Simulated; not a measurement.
# Tl4Ni2O8, a composed functional: a self-consistent calculation at fixed positions

Program: an electronic-structure code (development build), plane waves with its own PAW datasets. The cell is a known structure type with other elements put in, then strained and with its atoms displaced. It was generated, and needn't be a real material.

## Input

Lengths are in Å, energies in eV and positions fractional. Keys for the starting density, mixing and convergence are left out.

```yaml
crystal:
  lattice:
    - [6.094169, 7.9e-05, -0.032462]
    - [-3.047016, 5.513887, -0.045576]
    - [-0.041979, -0.092292, 8.303025]
  atoms:
    - { symbol: Tl, position: [0.003044, 0.008264, 0.004828] }
    - { symbol: Tl, position: [0.013829, 0.003522, 0.492081] }
    - { symbol: Tl, position: [0.682749, 0.339013, 0.171995] }
    - { symbol: Tl, position: [0.320534, 0.640808, 0.838687] }
    - { symbol: Ni, position: [0.697131, 0.338793, 0.695314] }
    - { symbol: Ni, position: [0.326976, 0.6537, 0.321938] }
    - { symbol: O, position: [0.65187, 0.306629, 0.47859] }
    - { symbol: O, position: [0.32147, 0.676092, 0.521418] }
    - { symbol: O, position: [0.18446, 0.823067, 0.234025] }
    - { symbol: O, position: [0.203793, 0.404649, 0.233907] }
    - { symbol: O, position: [0.64558, 0.822882, 0.248552] }
    - { symbol: O, position: [0.810165, 0.200099, 0.761892] }
    - { symbol: O, position: [0.349584, 0.176487, 0.769377] }
    - { symbol: O, position: [0.832997, 0.650247, 0.769799] }
kpoints:
  mp_grid: { grid: [4, 3, 2], shift: [0.0, 0.0, 0.0] }
magnetization:
  spin_polarized: false
scf:
  occupations: { method: fermi_dirac }
  lower_state_search: "off"
hamiltonian:
  pseudopotentials: { kind: paw }
  xc: { exchange: r2scan, correlation: pbesol }
basis:
  ecutwfc: 500
```

## Result

- Free energy: -62131.3088 eV per cell, -4437.9506 eV per atom (its zero depends on the PAW datasets)
- Energy extrapolated to zero smearing: -62131.2346 eV per cell
- Valence electrons: 136
- k-points at the start of the run: 14
- Spin: not polarised

Electrons near each atom are the smooth valence density's integral over a sphere (radii in Å: Tl 1.40, Ni 1.38, O 0.95). The spheres may overlap, only waves up to 11 Å⁻¹ are summed, and the values aren't ionic charges.

| Atom | Electrons |
|---|---|
| Tl 1 | 11.04 |
| Tl 2 | 10.99 |
| Tl 3 | 11.05 |
| Tl 4 | 11.05 |
| Ni 5 | 19.67 |
| Ni 6 | 19.87 |
| O 7 | 5.48 |
| O 8 | 5.58 |
| O 9 | 5.49 |
| O 10 | 5.75 |
| O 11 | 5.48 |
| O 12 | 5.89 |
| O 13 | 5.42 |
| O 14 | 5.49 |

Long-wave Fourier components of the smooth valence density, as its integral over the cell times exp(-iG·r), in electrons:

| h k l | d, Å | Re | Im |
|---|---|---|---|
| 0 0 1 | 8.301 | -10.1 | -0.66 |
| 0 1 0 | 5.513 | -12.2 | -1.05 |
| 1 -1 0 | 5.334 | -12.4 | 1.38 |
| 1 0 0 | 5.333 | -4.53 | -1.05 |
| 0 1 -1 | 4.640 | -16.2 | -0.48 |
| 0 1 1 | 4.546 | 26.2 | -2.03 |
| 1 0 -1 | 4.528 | 27.4 | -1.02 |
| 1 -1 1 | 4.491 | 28.2 | -2.97 |
| 1 -1 -1 | 4.484 | -12.0 | 1.44 |
| 1 0 1 | 4.447 | -14.1 | 3.22 |
| 0 0 2 | 4.151 | -32.4 | 4.34 |
| 0 1 -2 | 3.352 | 49.3 | 3.01 |
| 1 0 -2 | 3.308 | -5.84 | -1.31 |
| 0 1 2 | 3.281 | 1.59 | -0.51 |

This state isn't known to be the ground state.
